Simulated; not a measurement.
# Pt2Si2Sm, r2SCAN: a self-consistent calculation at fixed positions

Program: an electronic-structure code (development build), plane waves with its own PAW datasets. The cell is a known structure type with other elements put in, at an estimated volume. It was generated, and needn't be a real material.

## Input

Lengths are in Å, energies in eV and positions fractional. Keys for the starting density, mixing and convergence are left out.

```yaml
crystal:
  lattice:
    - [0.0, 4.222345, 0.0]
    - [4.222345, 0.0, 0.0]
    - [2.111173, 2.111173, -4.878041]
  atoms:
    - { symbol: Pt, position: [0.75, 0.25, 0.5] }
    - { symbol: Pt, position: [0.25, 0.75, 0.5] }
    - { symbol: Si, position: [0.375, 0.375, 0.25] }
    - { symbol: Si, position: [0.625, 0.625, 0.75] }
    - { symbol: Sm, position: [0.0, 0.0, 0.0] }
kpoints:
  mp_grid: { grid: [5, 5, 4], shift: [0.5, 0.5, 0.0] }
magnetization:
  spin_polarized: false
scf:
  occupations: { method: gaussian, width: 0.02 }
  lower_state_search: standard
hamiltonian:
  pseudopotentials: { kind: paw }
  xc: r2scan
basis:
  ecutwfc: 500
```

## Result

- Free energy: -34610.0725 eV per cell, -6922.0145 eV per atom (its zero depends on the PAW datasets)
- Energy extrapolated to zero smearing: -34610.0717 eV per cell
- Valence electrons: 60
- k-points at the start of the run: 51 (the crystal's symmetry wasn't imposed)
- Spin: not polarised

Electrons near each atom are the smooth valence density's integral over a sphere (radii in Å: Pt 1.40, Si 1.40, Sm 1.40). The spheres may overlap, only waves up to 11 Å⁻¹ are summed, and the values aren't ionic charges.

| Atom | Electrons |
|---|---|
| Pt 1 | 17.30 |
| Pt 2 | 17.30 |
| Si 3 | 3.83 |
| Si 4 | 3.83 |
| Sm 5 | 13.70 |

Long-wave Fourier components of the smooth valence density, as its integral over the cell times exp(-iG·r), in electrons:

| h k l | d, Å | Re | Im |
|---|---|---|---|
| 0 0 1 | 4.878 | -17.2 | 0.00 |
| 0 1 1 | 3.875 | 8.04 | 0.00 |
| 1 0 1 | 3.875 | 8.04 | 0.00 |
| 0 1 0 | 3.875 | 8.04 | 0.00 |
| 1 0 0 | 3.875 | 8.04 | 0.00 |
| 1 -1 0 | 2.986 | -11.0 | 0.00 |
| 1 1 1 | 2.986 | -11.0 | 0.00 |
| 0 1 2 | 2.576 | 8.17 | 0.00 |
| 1 0 2 | 2.576 | 8.17 | 0.00 |
| 0 1 -1 | 2.576 | 8.17 | 0.00 |
| 1 0 -1 | 2.576 | 8.17 | 0.00 |
| 1 1 2 | 2.546 | 25.5 | 0.00 |
| 1 -1 1 | 2.546 | 25.5 | 0.00 |
| 1 -1 -1 | 2.546 | 25.5 | 0.00 |

This state isn't known to be the ground state.
